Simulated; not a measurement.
# Al2HgSe4, a composed functional: a self-consistent calculation at fixed positions

Program: an electronic-structure code (development build), plane waves with its own PAW datasets. The cell matches entry 1537368 of the Crystallography Open Database, at 0.985 times its volume per atom.

## Input

Lengths are in Å, energies in eV and positions fractional. Keys for the starting density, mixing and convergence are left out.

```yaml
crystal:
  lattice:
    - [0.0, 5.68013, 0.0]
    - [5.68013, 0.0, 0.0]
    - [2.840065, 2.840065, -5.34378]
  atoms:
    - { symbol: Al, position: [0.75, 0.25, 0.5] }
    - { symbol: Hg, position: [0.0, 0.0, 0.0] }
    - { symbol: Se, position: [0.403, 0.413, 0.724] }
    - { symbol: Se, position: [0.587, 0.127, 0.276] }
    - { symbol: Se, position: [0.873, 0.863, 0.724] }
    - { symbol: Se, position: [0.137, 0.597, 0.276] }
    - { symbol: Al, position: [0.5, 0.5, 0.0] }
kpoints:
  mp_grid: { grid: [4, 4, 4], shift: [0.0, 0.0, 0.5] }
magnetization:
  spin_polarized: false
scf:
  occupations: { method: gaussian, width: 0.2308 }
  lower_state_search: "off"
hamiltonian:
  pseudopotentials: { kind: paw }
  xc: { exchange: { b88: 0.43, rpw86: 0.57 }, correlation: lda }
basis:
  ecutwfc: 420
```

## Result

- Free energy: -37218.3313 eV per cell, -5316.9045 eV per atom (its zero depends on the PAW datasets)
- Energy extrapolated to zero smearing: -37218.3313 eV per cell
- Valence electrons: 90
- k-points at the start of the run: 12
- Spin: not polarised

Electrons near each atom are the smooth valence density's integral over a sphere (radii in Å: Al 1.40, Hg 1.40, Se 1.40). The spheres may overlap, only waves up to 11 Å⁻¹ are summed, and the values aren't ionic charges.

| Atom | Electrons |
|---|---|
| Al 1 | 2.33 |
| Hg 2 | 18.68 |
| Se 3 | 15.24 |
| Se 4 | 15.24 |
| Se 5 | 15.24 |
| Se 6 | 15.24 |
| Al 7 | 2.40 |

Long-wave Fourier components of the smooth valence density, as its integral over the cell times exp(-iG·r), in electrons:

| h k l | d, Å | Re | Im |
|---|---|---|---|
| 0 0 1 | 5.344 | 7.81 | 0.00 |
| 0 1 0 | 5.016 | 10.5 | -0.22 |
| 1 0 0 | 5.016 | 10.5 | 0.22 |
| 0 1 1 | 5.016 | 10.5 | 0.22 |
| 1 0 1 | 5.016 | 10.5 | -0.22 |
| 1 1 1 | 4.016 | 15.8 | 0.00 |
| 1 -1 0 | 4.016 | 15.8 | 0.00 |
| 1 1 0 | 3.211 | 14.4 | 44.4 |
| 1 -1 1 | 3.211 | 14.4 | 44.4 |
| 1 -1 -1 | 3.211 | 14.4 | -44.4 |
| 1 1 2 | 3.211 | 14.4 | -44.4 |
| 0 1 2 | 3.018 | 16.8 | -1.06 |
| 0 1 -1 | 3.018 | 16.8 | 1.06 |
| 1 0 2 | 3.018 | 16.8 | 1.06 |

This state isn't known to be the ground state.
